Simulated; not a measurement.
# Ir2Tm2, PBE: a self-consistent calculation at fixed positions

Program: an electronic-structure code (development build), plane waves with its own PAW datasets. The cell matches entry 2310187 of the Crystallography Open Database, at 1.005 times its volume per atom.

## Input

Lengths are in Å, energies in eV and positions fractional. Keys for the starting density, mixing and convergence are left out.

```yaml
crystal:
  lattice:
    - [3.35828904, 0.0, 3.35828904]
    - [0.0, 3.35828904, 0.0]
    - [3.35828904, 0.0, -3.35828904]
  atoms:
    - { symbol: Ir, position: [0.0, 0.0, 0.0], spin: 1.0 }
    - { symbol: Ir, position: [0.5, 0.0, 0.5], spin: 1.0 }
    - { symbol: Tm, position: [0.0, 0.5, 0.5], spin: 2.0 }
    - { symbol: Tm, position: [0.5, 0.5, 0.0], spin: 2.0 }
kpoints:
  mp_grid: { grid: [4, 5, 4], shift: [0.0, 0.0, 0.0] }
magnetization:
  spin_polarized: true
scf:
  occupations: { method: fermi_dirac }
hamiltonian:
  pseudopotentials: { kind: paw }
  xc: pbe
basis:
  ecutwfc: 420
```

## Result

- Free energy: -49696.1245 eV per cell, -12424.0311 eV per atom (its zero depends on the PAW datasets)
- Energy extrapolated to zero smearing: -49695.9056 eV per cell
- Valence electrons: 80
- k-points at the start of the run: 42 (the crystal's symmetry wasn't imposed)
- Spin: collinear
- Total spin moment of the cell: about 3.4 μB

Electrons near each atom are the smooth valence density's integral over a sphere (radii in Å: Ir 1.40, Tm 1.40). The spheres may overlap, only waves up to 11 Å⁻¹ are summed, and the values aren't ionic charges. The spin moments are the program's own, from other spheres that don't overlap.

| Atom | Electrons | Spin moment, μB |
|---|---|---|
| Ir 1 | 15.95 | 0.09 |
| Ir 2 | 15.95 | 0.09 |
| Tm 3 | 21.05 | 1.61 |
| Tm 4 | 21.05 | 1.61 |

Long-wave Fourier components of the smooth valence density, as its integral over the cell times exp(-iG·r), in electrons:

| h k l | d, Å | Re | Im |
|---|---|---|---|
| 1 0 -1 | 3.358 | -11.3 | 0.00 |
| 0 1 0 | 3.358 | -11.4 | 0.00 |
| 1 0 1 | 3.358 | -11.3 | 0.00 |
| 0 0 2 | 2.375 | 41.8 | 0.00 |
| 1 1 1 | 2.375 | 41.8 | 0.00 |
| 1 1 -1 | 2.375 | 41.8 | 0.00 |
| 1 -1 1 | 2.375 | 41.8 | 0.00 |
| 1 -1 -1 | 2.375 | 41.8 | 0.00 |
| 2 0 0 | 2.375 | 41.8 | 0.00 |
| 0 1 2 | 1.939 | -11.8 | 0.00 |
| 0 1 -2 | 1.939 | -11.8 | 0.00 |
| 2 1 0 | 1.939 | -11.8 | 0.00 |
| 2 -1 0 | 1.939 | -11.8 | 0.00 |
| 2 0 -2 | 1.679 | 26.6 | 0.00 |

This state isn't known to be the ground state. An open f shell has many self-consistent states, and a run often ends in a higher one.
